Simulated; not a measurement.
# Cs2Cl4Tl2, PBE: a self-consistent calculation at fixed positions

Program: an electronic-structure code (development build), plane waves with its own PAW datasets. The cell is a known structure type with other elements put in, at an estimated volume. It was generated, and needn't be a real material.

## Input

Lengths are in Å, energies in eV and positions fractional. Keys for the starting density, mixing and convergence are left out.

```yaml
crystal:
  lattice:
    - [4.534633, 0.0, 0.0]
    - [2.267317, -9.952948, 0.0]
    - [0.0, 0.0, -5.894318]
  atoms:
    - { symbol: Cs, position: [0.583, 0.834, 0.75] }
    - { symbol: Cs, position: [0.417, 0.166, 0.25] }
    - { symbol: Cl, position: [0.2199, 0.5602, 0.75] }
    - { symbol: Cl, position: [0.7801, 0.4398, 0.25] }
    - { symbol: Tl, position: [0.8001, 0.3998, 0.75] }
    - { symbol: Tl, position: [0.1999, 0.6002, 0.25] }
    - { symbol: Cl, position: [0.9295, 0.141, 0.75] }
    - { symbol: Cl, position: [0.0705, 0.859, 0.25] }
kpoints:
  mp_grid: { grid: [4, 2, 3], shift: [0.0, 0.0, 0.5] }
magnetization:
  spin_polarized: false
scf:
  occupations: { method: fermi_dirac }
  lower_state_search: "off"
hamiltonian:
  pseudopotentials: { kind: paw }
  xc: pbe
basis:
  ecutwfc: 420
```

## Result

- Free energy: -38557.5925 eV per cell, -4819.6991 eV per atom (its zero depends on the PAW datasets)
- Energy extrapolated to zero smearing: -38557.5925 eV per cell
- Valence electrons: 72
- k-points at the start of the run: 12
- Spin: not polarised

Electrons near each atom are the smooth valence density's integral over a sphere (radii in Å: Cs 1.40, Cl 1.28, Tl 1.40). The spheres may overlap, only waves up to 11 Å⁻¹ are summed, and the values aren't ionic charges.

| Atom | Electrons |
|---|---|
| Cs 1 | 6.68 |
| Cs 2 | 6.68 |
| Cl 3 | 6.26 |
| Cl 4 | 6.26 |
| Tl 5 | 11.32 |
| Tl 6 | 11.32 |
| Cl 7 | 6.24 |
| Cl 8 | 6.24 |

Long-wave Fourier components of the smooth valence density, as its integral over the cell times exp(-iG·r), in electrons:

| h k l | d, Å | Re | Im |
|---|---|---|---|
| 0 1 0 | 9.953 | -15.5 | 0.00 |
| 0 1 1 | 5.072 | 6.44 | 0.00 |
| 0 1 -1 | 5.072 | -6.44 | 0.00 |
| 0 2 0 | 4.976 | 6.43 | 0.00 |
| 1 0 0 | 4.421 | 8.38 | 0.00 |
| 1 1 0 | 4.421 | 8.38 | 0.00 |
| 0 2 1 | 3.803 | -8.32 | 0.00 |
| 0 2 -1 | 3.803 | 8.32 | 0.00 |
| 1 2 0 | 3.744 | -16.5 | 0.00 |
| 1 -1 0 | 3.744 | -16.5 | 0.00 |
| 1 0 1 | 3.537 | -14.6 | 0.00 |
| 1 0 -1 | 3.537 | 14.6 | 0.00 |
| 1 1 1 | 3.537 | 14.6 | 0.00 |
| 1 1 -1 | 3.537 | -14.6 | 0.00 |

This state isn't known to be the ground state.
